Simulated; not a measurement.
# Y3V2O8, a composed functional +U: a self-consistent calculation at fixed positions

Program: an electronic-structure code (development build), plane waves with its own PAW datasets. The cell is a known structure type with other elements put in, at an estimated volume. It was generated, and needn't be a real material.

## Input

Lengths are in Å, energies in eV and positions fractional. Keys for the starting density, mixing and convergence are left out.

```yaml
crystal:
  lattice:
    - [0.0, 5.464632, 0.0]
    - [4.86412, -2.732316, 0.0]
    - [-1.640629, 2.732316, -6.34041]
  atoms:
    - { symbol: "Y", position: [0.0, 0.0, 0.0] }
    - { symbol: "Y", position: [0.7997, 0.1992, 0.5998] }
    - { symbol: "Y", position: [0.2003, 0.8008, 0.4002] }
    - { symbol: V, position: [0.5926, 0.4032, 0.218] }
    - { symbol: V, position: [0.4074, 0.5968, 0.782] }
    - { symbol: O, position: [0.734, 0.761, 0.293] }
    - { symbol: O, position: [0.266, 0.239, 0.707] }
    - { symbol: O, position: [0.674, 0.306, 0.958] }
    - { symbol: O, position: [0.326, 0.694, 0.042] }
    - { symbol: O, position: [0.7867, 0.7296, 0.6942] }
    - { symbol: O, position: [0.7513, 0.2704, 0.3058] }
    - { symbol: O, position: [0.2133, 0.2704, 0.3058] }
    - { symbol: O, position: [0.2487, 0.7296, 0.6942] }
kpoints:
  mp_grid: { grid: [4, 4, 3], shift: [0.0, 0.0, 0.0] }
magnetization:
  spin_polarized: false
scf:
  occupations: { method: cold, width: 0.1297 }
  lower_state_search: "off"
hamiltonian:
  pseudopotentials: { kind: paw }
  xc: { exchange: slater, correlation: lyp }
  hubbard:
    projectors: all-electron-ortho-atomic
    sites: [{ species: V, l: d, u_eff: 6.4 }]
basis:
  ecutwfc: 420
```

## Result

- Free energy: -21162.9182 eV per cell, -1627.9168 eV per atom (its zero depends on the PAW datasets)
- Energy extrapolated to zero smearing: -21162.9151 eV per cell
- Valence electrons: 107
- k-points at the start of the run: 26
- Spin: not polarised

Electrons near each atom are the smooth valence density's integral over a sphere (radii in Å: Y 1.40, V 1.40, O 0.95). The spheres may overlap, only waves up to 11 Å⁻¹ are summed, and the values aren't ionic charges.

| Atom | Electrons |
|---|---|
| Y 1 | 8.68 |
| Y 2 | 8.80 |
| Y 3 | 8.80 |
| V 4 | 15.01 |
| V 5 | 15.01 |
| O 6 | 5.74 |
| O 7 | 5.74 |
| O 8 | 5.75 |
| O 9 | 5.75 |
| O 10 | 5.70 |
| O 11 | 5.70 |
| O 12 | 5.70 |
| O 13 | 5.70 |

Eigenvalues of the Hubbard occupation matrices (for one spin):

- V 4 3d: 0.20 0.25 0.27 0.28 0.71
- V 5 3d: 0.20 0.25 0.27 0.28 0.71

Long-wave Fourier components of the smooth valence density, as its integral over the cell times exp(-iG·r), in electrons:

| h k l | d, Å | Re | Im |
|---|---|---|---|
| 0 0 1 | 6.340 | -0.88 | 0.00 |
| 0 1 0 | 4.709 | -10.4 | 0.00 |
| 1 0 0 | 4.623 | -8.58 | 0.00 |
| 1 -1 1 | 4.623 | -8.58 | 0.00 |
| 0 1 -1 | 4.336 | 7.60 | 0.00 |
| 1 0 1 | 4.257 | 5.65 | 0.00 |
| 1 -1 0 | 4.257 | 5.65 | 0.00 |
| 0 1 1 | 3.395 | -12.5 | 0.00 |
| 1 0 -1 | 3.368 | -15.0 | 0.00 |
| 1 -1 2 | 3.368 | -15.0 | 0.00 |
| 0 0 2 | 3.170 | -21.0 | 0.00 |
| 0 1 -2 | 3.001 | 18.9 | 0.00 |
| 1 0 2 | 2.971 | 18.4 | 0.00 |
| 1 -1 -1 | 2.971 | 18.4 | 0.00 |

A later search on this cell and these settings reached a lower state, so the state above isn't the ground state.
